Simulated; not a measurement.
# Cl8Li4, LDA: a self-consistent calculation at fixed positions

Program: an electronic-structure code (development build), plane waves with its own PAW datasets. The cell is a known structure type with other elements put in, at an estimated volume. It was generated, and needn't be a real material.

## Input

Lengths are in Å, energies in eV and positions fractional. Keys for the starting density, mixing and convergence are left out.

```yaml
crystal:
  lattice:
    - [7.076437, 0.0, 0.0]
    - [0.0, 4.206839, 0.0]
    - [0.0, 0.0, 8.482682]
  atoms:
    - { symbol: Cl, position: [0.1393, 0.25, 0.4265] }
    - { symbol: Cl, position: [0.3607, 0.75, 0.9265] }
    - { symbol: Cl, position: [0.6393, 0.25, 0.0735] }
    - { symbol: Cl, position: [0.8607, 0.75, 0.5735] }
    - { symbol: Li, position: [0.2366, 0.25, 0.1215] }
    - { symbol: Li, position: [0.2634, 0.75, 0.6215] }
    - { symbol: Li, position: [0.7366, 0.25, 0.3785] }
    - { symbol: Li, position: [0.7634, 0.75, 0.8785] }
    - { symbol: Cl, position: [0.029, 0.25, 0.8387] }
    - { symbol: Cl, position: [0.471, 0.75, 0.3387] }
    - { symbol: Cl, position: [0.529, 0.25, 0.6613] }
    - { symbol: Cl, position: [0.971, 0.75, 0.1613] }
kpoints:
  mp_grid: { grid: [3, 4, 2], shift: [0.5, 0.5, 0.0] }
magnetization:
  spin_polarized: false
scf:
  occupations: { method: fermi_dirac }
  lower_state_search: "off"
hamiltonian:
  pseudopotentials: { kind: paw }
  xc: lda
basis:
  ecutwfc: 420
```

## Result

- Free energy: -9168.8946 eV per cell, -764.0745 eV per atom (its zero depends on the PAW datasets)
- Energy extrapolated to zero smearing: -9168.5934 eV per cell
- Valence electrons: 68
- k-points at the start of the run: 8
- Spin: not polarised

Electrons near each atom are the smooth valence density's integral over a sphere (radii in Å: Cl 1.28, Li 1.40). The spheres may overlap, only waves up to 11 Å⁻¹ are summed, and the values aren't ionic charges.

| Atom | Electrons |
|---|---|
| Cl 1 | 5.99 |
| Cl 2 | 5.99 |
| Cl 3 | 5.99 |
| Cl 4 | 5.99 |
| Li 5 | 2.36 |
| Li 6 | 2.36 |
| Li 7 | 2.36 |
| Li 8 | 2.36 |
| Cl 9 | 6.01 |
| Cl 10 | 6.01 |
| Cl 11 | 6.01 |
| Cl 12 | 6.01 |

Long-wave Fourier components of the smooth valence density, as its integral over the cell times exp(-iG·r), in electrons:

| h k l | d, Å | Re | Im |
|---|---|---|---|
| 1 0 1 | 5.434 | -0.56 | 0.00 |
| 1 0 -1 | 5.434 | -0.56 | 0.00 |
| 0 0 2 | 4.241 | 3.56 | 0.00 |
| 0 1 1 | 3.769 | 1.86 | 0.00 |
| 0 1 -1 | 3.769 | -1.86 | 0.00 |
| 1 0 2 | 3.638 | 5.72 | 0.00 |
| 1 0 -2 | 3.638 | -5.72 | 0.00 |
| 2 0 0 | 3.538 | 5.29 | 0.00 |
| 1 1 1 | 3.326 | 3.98 | 0.00 |
| 1 1 -1 | 3.326 | 3.98 | 0.00 |
| 1 -1 1 | 3.326 | -3.98 | 0.00 |
| 1 -1 -1 | 3.326 | -3.98 | 0.00 |
| 2 0 1 | 3.265 | -2.99 | 0.00 |
| 2 0 -1 | 3.265 | 2.99 | 0.00 |

This state isn't known to be the ground state.
